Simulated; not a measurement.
# Sr2InTaO6, PBEsol: a self-consistent calculation at fixed positions

Program: an electronic-structure code (development build), plane waves with its own PAW datasets. The cell is strained, with displaced atoms. It was generated, and needn't be a real material.

## Input

Lengths are in Å, energies in eV and positions fractional. Keys for the starting density, mixing and convergence are left out.

```yaml
crystal:
  lattice:
    - [0.047775, 5.775472, 0.010305]
    - [5.919899, 0.047775, 0.02199]
    - [2.968247, 2.904318, -3.983396]
  atoms:
    - { symbol: Sr, position: [0.756277, 0.239248, 0.531313] }
    - { symbol: Sr, position: [0.283273, 0.735816, 0.478308] }
    - { symbol: In, position: [0.99437, 0.009388, 0.999616] }
    - { symbol: Ta, position: [0.496624, 0.524917, 0.954476] }
    - { symbol: O, position: [0.24371, 0.247264, 0.492513] }
    - { symbol: O, position: [0.731757, 0.727536, 0.508265] }
    - { symbol: O, position: [0.270854, 0.213689, 0.0088] }
    - { symbol: O, position: [0.235757, 0.755413, 0.938083] }
    - { symbol: O, position: [0.700843, 0.775741, 0.00077] }
    - { symbol: O, position: [0.807038, 0.314424, 0.954438] }
kpoints:
  mp_grid: { grid: [4, 4, 5], shift: [0.5, 0.5, 0.0] }
magnetization:
  spin_polarized: false
scf:
  occupations: { method: cold, width: 0.0447 }
  lower_state_search: "off"
hamiltonian:
  pseudopotentials: { kind: paw }
  xc: pbesol
basis:
  ecutwfc: 420
```

## Result

- Free energy: -25691.8121 eV per cell, -2569.1812 eV per atom (its zero depends on the PAW datasets)
- Energy extrapolated to zero smearing: -25691.8121 eV per cell
- Valence electrons: 82
- k-points at the start of the run: 40
- Spin: not polarised

Electrons near each atom are the smooth valence density's integral over a sphere (radii in Å: Sr 1.40, In 1.40, Ta 1.40, O 0.95). The spheres may overlap, only waves up to 11 Å⁻¹ are summed, and the values aren't ionic charges.

| Atom | Electrons |
|---|---|
| Sr 1 | 8.02 |
| Sr 2 | 8.07 |
| In 3 | 12.09 |
| Ta 4 | 11.82 |
| O 5 | 5.68 |
| O 6 | 5.86 |
| O 7 | 5.70 |
| O 8 | 5.70 |
| O 9 | 5.68 |
| O 10 | 5.67 |

Long-wave Fourier components of the smooth valence density, as the integral over the cell of the density times exp(-iG·r), in electrons:

| h k l | d, Å | Re | Im |
|---|---|---|---|
| 0 1 0 | 4.775 | 0.06 | 1.20 |
| 0 1 1 | 4.741 | 2.59 | -1.85 |
| 1 0 0 | 4.690 | -0.87 | -0.34 |
| 1 0 1 | 4.674 | 0.12 | -1.59 |
| 1 1 1 | 4.168 | 14.6 | 2.55 |
| 1 -1 0 | 4.100 | 15.0 | 4.56 |
| 0 0 1 | 3.999 | 15.0 | 5.94 |
| 0 2 1 | 2.960 | 14.9 | 2.02 |
| 1 1 0 | 2.897 | 12.4 | -6.72 |
| 2 0 1 | 2.887 | 14.8 | -0.25 |
| 1 1 2 | 2.874 | 11.0 | 2.09 |
| 1 -1 1 | 2.867 | 12.3 | -1.94 |
| 1 -1 -1 | 2.859 | 12.3 | 1.47 |
| 1 2 1 | 2.523 | -4.66 | 0.31 |

This state isn't known to be the ground state.
